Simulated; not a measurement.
# Ta2O6Ag2, PBE: a self-consistent calculation at fixed positions

Program: an electronic-structure code (development build), plane waves with its own PAW datasets. The cell matches entry 8103400 of the Crystallography Open Database, at 0.999 times its volume per atom.

## Input

Lengths are in Å, energies in eV and positions fractional. Keys for the starting density, mixing and convergence are left out.

```yaml
crystal:
  lattice:
    - [5.527043, 0.0, 0.0]
    - [-2.763521, 4.786564, 0.0]
    - [0.0, -3.19104, 4.571096]
  atoms:
    - { symbol: Ta, position: [0.0, 0.0, 0.0] }
    - { symbol: Ta, position: [0.5, 0.0, 0.5] }
    - { symbol: O, position: [0.8108, 0.5117, 0.753] }
    - { symbol: O, position: [0.2413, 0.0521, 0.753] }
    - { symbol: O, position: [0.7009, 0.9422, 0.753] }
    - { symbol: O, position: [0.7413, 0.9422, 0.253] }
    - { symbol: O, position: [0.2009, 0.5117, 0.253] }
    - { symbol: O, position: [0.3108, 0.0521, 0.253] }
    - { symbol: Ag, position: [0.2492, 0.4984, 0.7476] }
    - { symbol: Ag, position: [0.7492, 0.4984, 0.2476] }
kpoints:
  mp_grid: { grid: [4, 5, 4], shift: [0.5, 0.0, 0.5] }
magnetization:
  spin_polarized: false
scf:
  occupations: { method: gaussian, width: 0.0249 }
  lower_state_search: "off"
hamiltonian:
  pseudopotentials: { kind: paw }
  xc: pbe
basis:
  ecutwfc: 420
```

## Result

- Free energy: -38455.0225 eV per cell, -3845.5023 eV per atom (its zero depends on the PAW datasets)
- Energy extrapolated to zero smearing: -38455.0225 eV per cell
- Valence electrons: 100
- k-points at the start of the run: 40
- Spin: not polarised

Electrons near each atom are the smooth valence density's integral over a sphere (radii in Å: Ta 1.40, O 0.95, Ag 1.40). The spheres may overlap, only waves up to 11 Å⁻¹ are summed, and the values aren't ionic charges.

| Atom | Electrons |
|---|---|
| Ta 1 | 11.89 |
| Ta 2 | 11.89 |
| O 3 | 5.77 |
| O 4 | 5.77 |
| O 5 | 5.77 |
| O 6 | 5.77 |
| O 7 | 5.77 |
| O 8 | 5.77 |
| Ag 9 | 17.86 |
| Ag 10 | 17.86 |

Long-wave Fourier components of the smooth valence density, as its integral over the cell times exp(-iG·r), in electrons:

| h k l | d, Å | Re | Im |
|---|---|---|---|
| 0 1 0 | 3.925 | -4.10 | 0.82 |
| 1 0 -1 | 3.925 | -4.10 | -0.82 |
| 1 -1 1 | 3.925 | -4.10 | 0.82 |
| 0 1 -2 | 2.787 | 28.2 | -1.74 |
| 1 -1 -1 | 2.787 | 28.2 | -1.74 |
| 1 0 1 | 2.787 | 28.2 | 1.74 |
| 1 -2 1 | 2.764 | 26.1 | 0.00 |
| 1 1 -1 | 2.764 | 26.1 | 0.00 |
| 2 -1 0 | 2.764 | 26.1 | 0.00 |
| 1 1 0 | 2.365 | -9.69 | 0.19 |
| 1 1 -2 | 2.365 | 9.69 | 0.19 |
| 1 -2 0 | 2.365 | 9.69 | 0.19 |
| 1 -2 2 | 2.365 | -9.69 | 0.19 |
| 2 -1 1 | 2.365 | 9.69 | -0.19 |

This state isn't known to be the ground state.
